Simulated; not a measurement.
# Rh2Si6Y2, a composed functional: a self-consistent calculation at fixed positions

Program: an electronic-structure code (development build), plane waves with its own PAW datasets. The cell is a known structure type with other elements put in, at an estimated volume. It was generated, and needn't be a real material.

## Input

Lengths are in Å, energies in eV and positions fractional. Keys for the starting density, mixing and convergence are left out.

```yaml
crystal:
  lattice:
    - [-4.048256, 0.0, 0.0]
    - [0.0, -3.984655, 0.0]
    - [0.0, 1.992327, 10.57897]
  atoms:
    - { symbol: Rh, position: [0.5, 0.6141, 0.2282] }
    - { symbol: Si, position: [0.0, 0.5621, 0.1242] }
    - { symbol: "Y", position: [0.0, 0.1664, 0.3328] }
    - { symbol: Si, position: [0.5, 0.0585, 0.117] }
    - { symbol: Si, position: [0.5, 0.2855, 0.571] }
    - { symbol: Rh, position: [0.5, 0.3935, 0.787] }
    - { symbol: Si, position: [0.5, 0.724, 0.448] }
    - { symbol: "Y", position: [0.0, 0.8275, 0.655] }
    - { symbol: Si, position: [0.0, 0.4457, 0.8914] }
    - { symbol: Si, position: [0.5, 0.9398, 0.8796] }
kpoints:
  mp_grid: { grid: [5, 5, 2], shift: [0.5, 0.5, 0.0] }
magnetization:
  spin_polarized: false
scf:
  occupations: { method: fermi_dirac }
  lower_state_search: "off"
hamiltonian:
  pseudopotentials: { kind: paw }
  xc:
    exchange: { pbe: { weight: 1.0, kappa: 1.174, mu: 0.1252 } }
    correlation: pbe
basis:
  ecutwfc: 420
```

## Result

- Free energy: -23977.1102 eV per cell, -2397.7110 eV per atom (its zero depends on the PAW datasets)
- Energy extrapolated to zero smearing: -23977.0441 eV per cell
- Valence electrons: 80
- k-points at the start of the run: 18
- Spin: not polarised

Electrons near each atom are the smooth valence density's integral over a sphere (radii in Å: Rh 1.40, Si 1.40, Y 1.40). The spheres may overlap, only waves up to 11 Å⁻¹ are summed, and the values aren't ionic charges.

| Atom | Electrons |
|---|---|
| Rh 1 | 16.96 |
| Si 2 | 3.68 |
| Y 3 | 8.96 |
| Si 4 | 3.60 |
| Si 5 | 3.71 |
| Rh 6 | 17.05 |
| Si 7 | 3.68 |
| Y 8 | 8.98 |
| Si 9 | 3.60 |
| Si 10 | 3.81 |

Long-wave Fourier components of the smooth valence density, as its integral over the cell times exp(-iG·r), in electrons:

| h k l | d, Å | Re | Im |
|---|---|---|---|
| 0 0 1 | 10.579 | -0.84 | -0.51 |
| 0 0 2 | 5.290 | -29.5 | 1.49 |
| 1 0 0 | 4.048 | -16.1 | 0.00 |
| 0 1 0 | 3.916 | -13.9 | 0.75 |
| 0 1 -1 | 3.916 | -13.9 | -0.75 |
| 1 0 1 | 3.781 | -8.33 | -0.42 |
| 1 0 -1 | 3.781 | -8.33 | 0.42 |
| 0 0 3 | 3.526 | -5.13 | 3.71 |
| 0 1 -2 | 3.469 | 1.01 | 1.58 |
| 0 1 1 | 3.469 | 1.02 | -1.58 |
| 1 0 2 | 3.215 | 14.3 | -2.25 |
| 1 0 -2 | 3.215 | 14.3 | 2.25 |
| 0 1 2 | 2.901 | 23.7 | -1.62 |
| 0 1 -3 | 2.901 | 23.7 | 1.62 |

This state isn't known to be the ground state.
